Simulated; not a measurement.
# HgTb, PBE0: a self-consistent calculation at fixed positions

Program: an electronic-structure code (development build), plane waves with its own PAW datasets. The cell is a known structure type with other elements put in, at an estimated volume. It was generated, and needn't be a real material.

## Input

Lengths are in Å, energies in eV and positions fractional. Keys for the starting density, mixing and convergence are left out.

```yaml
crystal:
  lattice:
    - [3.65236622, 0.0, 0.0]
    - [0.0, 3.65236622, 0.0]
    - [0.0, 0.0, 3.65236622]
  atoms:
    - { symbol: Hg, position: [0.5, 0.5, 0.5], spin: 0.0 }
    - { symbol: Tb, position: [0.0, 0.0, 0.0], spin: 6.0 }
kpoints:
  mp_grid: { grid: [3, 3, 3], shift: [0, 0, 0] }
magnetization:
  spin_polarized: true
scf:
  occupations: { method: fermi_dirac }
hamiltonian:
  pseudopotentials: { kind: paw }
  xc: pbe0
basis:
  ecutwfc: 420
```

## Result

The hybrid ran on the mesh above. Its free energy and density were then corrected to a 5×5×5 mesh, by adding the change that a PBE run showed between the two meshes.

- Free energy: -23758.6674 eV per cell, -11879.3337 eV per atom (its zero depends on the PAW datasets)
- Valence electrons: 39
- k-points at the start of the run: 4
- Spin: collinear
- Total spin moment of the cell: about 6.6 μB

Electrons near each atom are the smooth valence density's integral over a sphere (radii in Å: Hg 1.40, Tb 1.40). The spheres may overlap, only waves up to 11 Å⁻¹ are summed, and the values aren't ionic charges. The spin moments are the program's own, from other spheres that don't overlap.

| Atom | Electrons | Spin moment, μB |
|---|---|---|
| Hg 1 | 18.76 | 0.06 |
| Tb 2 | 16.63 | 6.14 |

Long-wave Fourier components of the smooth valence density, as its integral over the cell times exp(-iG·r), in electrons:

| h k l | d, Å | Re | Im |
|---|---|---|---|
| 0 0 1 | 3.652 | -1.36 | 0.00 |
| 0 1 0 | 3.652 | -1.36 | 0.00 |
| 1 0 0 | 3.652 | -1.36 | 0.00 |
| 0 1 1 | 2.583 | 20.9 | 0.00 |
| 0 1 -1 | 2.583 | 20.9 | 0.00 |
| 1 0 1 | 2.583 | 20.9 | 0.00 |
| 1 0 -1 | 2.583 | 20.9 | 0.00 |
| 1 1 0 | 2.583 | 20.9 | 0.00 |
| 1 -1 0 | 2.583 | 20.9 | 0.00 |
| 1 1 1 | 2.109 | -0.09 | 0.00 |
| 1 1 -1 | 2.109 | -0.09 | 0.00 |
| 1 -1 1 | 2.109 | -0.09 | 0.00 |
| 1 -1 -1 | 2.109 | -0.09 | 0.00 |
| 0 0 2 | 1.826 | 13.3 | 0.00 |

This state isn't known to be the ground state. A hybrid can settle in a wrong state on a partly filled d or f shell, so these values are doubtful.
